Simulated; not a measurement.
# Na4Cr4Se8, PBEsol: a self-consistent calculation at fixed positions

Program: an electronic-structure code (development build), plane waves with its own PAW datasets. The cell is a slab in vacuum. It was generated, and needn't be a real material.

## Input

Lengths are in Å, energies in eV and positions fractional. Keys for the starting density, mixing and convergence are left out.

```yaml
crystal:
  lattice:
    - [7.975659, 0.0, 0.0]
    - [-0.009912, 3.842606, 0.0]
    - [0.0, 0.0, 25.12360039]
  atoms:
    - { symbol: Na, position: [0.606154, 0.213137, 0.35079065] }
    - { symbol: Na, position: [0.822668, 0.735596, 0.4550828] }
    - { symbol: Na, position: [0.017883, 0.191569, 0.55133026] }
    - { symbol: Na, position: [0.245794, 0.728115, 0.6494088] }
    - { symbol: Cr, position: [0.104504, 0.186584, 0.34726346], spin: 3.0 }
    - { symbol: Cr, position: [0.347321, 0.744404, 0.45334285], spin: 3.0 }
    - { symbol: Cr, position: [0.525439, 0.236037, 0.55478179], spin: 3.0 }
    - { symbol: Cr, position: [0.765512, 0.73753, 0.65287838], spin: 3.0 }
    - { symbol: Se, position: [0.331607, 0.773625, 0.3468663] }
    - { symbol: Se, position: [0.537097, 0.255366, 0.45558312] }
    - { symbol: Se, position: [0.764986, 0.723753, 0.56295801] }
    - { symbol: Se, position: [0.994305, 0.285389, 0.6616727] }
    - { symbol: Se, position: [0.897866, 0.728597, 0.33832731] }
    - { symbol: Se, position: [0.109352, 0.205838, 0.44159217] }
    - { symbol: Se, position: [0.340361, 0.73306, 0.54552326] }
    - { symbol: Se, position: [0.543853, 0.273754, 0.64782444] }
kpoints:
  mp_grid: { grid: [3, 5, 1], shift: [0.5, 0.5, 0.0] }
magnetization:
  spin_polarized: true
scf:
  occupations: { method: gaussian, width: 0.0186 }
hamiltonian:
  pseudopotentials: { kind: paw }
  xc: pbesol
efield:
  axis: 3
  dipole_correction: true
  amplitude: -0.268
basis:
  ecutwfc: 420
```

## Result

- Free energy: -62702.5789 eV per cell, -3918.9112 eV per atom (its zero depends on the PAW datasets)
- Energy extrapolated to zero smearing: -62702.5789 eV per cell
- Valence electrons: 220
- k-points at the start of the run: 8
- Spin: collinear

Electrons near each atom are the smooth valence density's integral over a sphere (radii in Å: Na 1.40, Cr 1.40, Se 1.40). The spheres may overlap, only waves up to 11 Å⁻¹ are summed, and the values aren't ionic charges. The spin moments are the program's own, from other spheres that don't overlap.

| Atom | Electrons | Spin moment, μB |
|---|---|---|
| Na 1 | 8.30 | 0.00 |
| Na 2 | 8.32 | 0.00 |
| Na 3 | 8.35 | 0.00 |
| Na 4 | 8.34 | 0.00 |
| Cr 5 | 13.20 | 2.73 |
| Cr 6 | 13.36 | 2.70 |
| Cr 7 | 13.43 | 2.70 |
| Cr 8 | 13.21 | 2.72 |
| Se 9 | 15.05 | -0.07 |
| Se 10 | 15.23 | -0.05 |
| Se 11 | 15.20 | -0.08 |
| Se 12 | 15.03 | -0.07 |
| Se 13 | 15.03 | -0.07 |
| Se 14 | 15.09 | -0.11 |
| Se 15 | 15.29 | -0.05 |
| Se 16 | 15.15 | -0.07 |

Long-wave Fourier components of the smooth valence density, as the integral over the cell of the density times exp(-iG·r), in electrons:

| h k l | d, Å | Re | Im |
|---|---|---|---|
| 0 0 1 | 25.124 | -165 | 1.32 |
| 0 0 2 | 12.562 | 46.8 | -2.86 |
| 0 0 3 | 8.374 | 42.4 | 3.86 |
| 1 0 0 | 7.976 | -7.38 | -3.41 |
| 1 0 1 | 7.602 | -5.83 | -2.43 |
| 1 0 -1 | 7.602 | 31.9 | 12.1 |
| 1 0 2 | 6.733 | 2.70 | 3.01 |
| 1 0 -2 | 6.733 | -48.4 | -17.7 |
| 0 0 4 | 6.281 | -46.8 | -2.88 |
| 1 0 3 | 5.776 | 5.76 | -0.17 |
| 1 0 -3 | 5.776 | 41.2 | 15.9 |
| 0 0 5 | 5.025 | -7.45 | -0.56 |
| 1 0 4 | 4.934 | -7.03 | -2.80 |
| 1 0 -4 | 4.934 | -15.0 | -8.07 |

This state isn't known to be the ground state.
